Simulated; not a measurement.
# Tb2Al3B2, PBE: a self-consistent calculation at fixed positions

Program: an electronic-structure code (development build), plane waves with its own PAW datasets. The cell is disordered. It was generated, and needn't be a real material.

## Input

Lengths are in Å, energies in eV and positions fractional. Keys for the starting density, mixing and convergence are left out.

```yaml
crystal:
  lattice:
    - [4.028593, 4.188477, -0.48713]
    - [-1.789135, 4.68346, -0.316702]
    - [-0.561887, -1.418301, 4.58071]
  atoms:
    - { symbol: Tb, position: [0.972127, 0.508055, 0.282738] }
    - { symbol: Tb, position: [0.652446, 0.292731, 0.580437] }
    - { symbol: Al, position: [0.440032, 0.550302, 0.062964] }
    - { symbol: Al, position: [0.200301, 0.096305, 0.789242] }
    - { symbol: Al, position: [0.65239, 0.00477, 0.993411] }
    - { symbol: B, position: [0.30751, 0.97439, 0.331803] }
    - { symbol: B, position: [0.03694, 0.835135, 0.93736] }
kpoints:
  mp_grid: { grid: [4, 4, 4], shift: [0.5, 0.0, 0.5] }
magnetization:
  spin_polarized: false
scf:
  occupations: { method: fermi_dirac }
  lower_state_search: "off"
hamiltonian:
  pseudopotentials: { kind: paw }
  xc: pbe
basis:
  ecutwfc: 420
```

## Result

- Free energy: -21799.3457 eV per cell, -3114.1922 eV per atom (its zero depends on the PAW datasets)
- Energy extrapolated to zero smearing: -21798.6044 eV per cell
- Valence electrons: 53
- k-points at the start of the run: 32
- Spin: not polarised

Electrons near each atom are the smooth valence density's integral over a sphere (radii in Å: Tb 1.40, Al 1.40, B 1.15). The spheres may overlap, only waves up to 11 Å⁻¹ are summed, and the values aren't ionic charges.

| Atom | Electrons |
|---|---|
| Tb 1 | 17.02 |
| Tb 2 | 17.14 |
| Al 3 | 2.62 |
| Al 4 | 2.32 |
| Al 5 | 2.53 |
| B 6 | 2.56 |
| B 7 | 2.70 |

Long-wave Fourier components of the smooth valence density, as its integral over the cell times exp(-iG·r), in electrons:

| h k l | d, Å | Re | Im |
|---|---|---|---|
| 1 0 0 | 5.052 | 5.70 | 11.9 |
| 0 1 0 | 4.481 | -14.2 | -11.8 |
| 0 0 1 | 4.427 | -11.7 | -7.43 |
| 1 1 0 | 4.184 | 0.51 | 2.47 |
| 1 0 -1 | 3.928 | 8.32 | 5.52 |
| 1 1 -1 | 3.871 | -1.70 | -20.5 |
| 0 1 -1 | 3.434 | -1.10 | 1.20 |
| 1 0 1 | 2.941 | 1.10 | -21.1 |
| 0 1 1 | 2.925 | 10.9 | 20.0 |
| 1 -1 0 | 2.876 | -17.9 | -13.2 |
| 2 1 -1 | 2.806 | 17.0 | -12.1 |
| 2 1 0 | 2.646 | -19.2 | 3.91 |
| 1 1 1 | 2.586 | -9.44 | 13.7 |
| 2 0 0 | 2.526 | 6.30 | -6.00 |

This state isn't known to be the ground state.
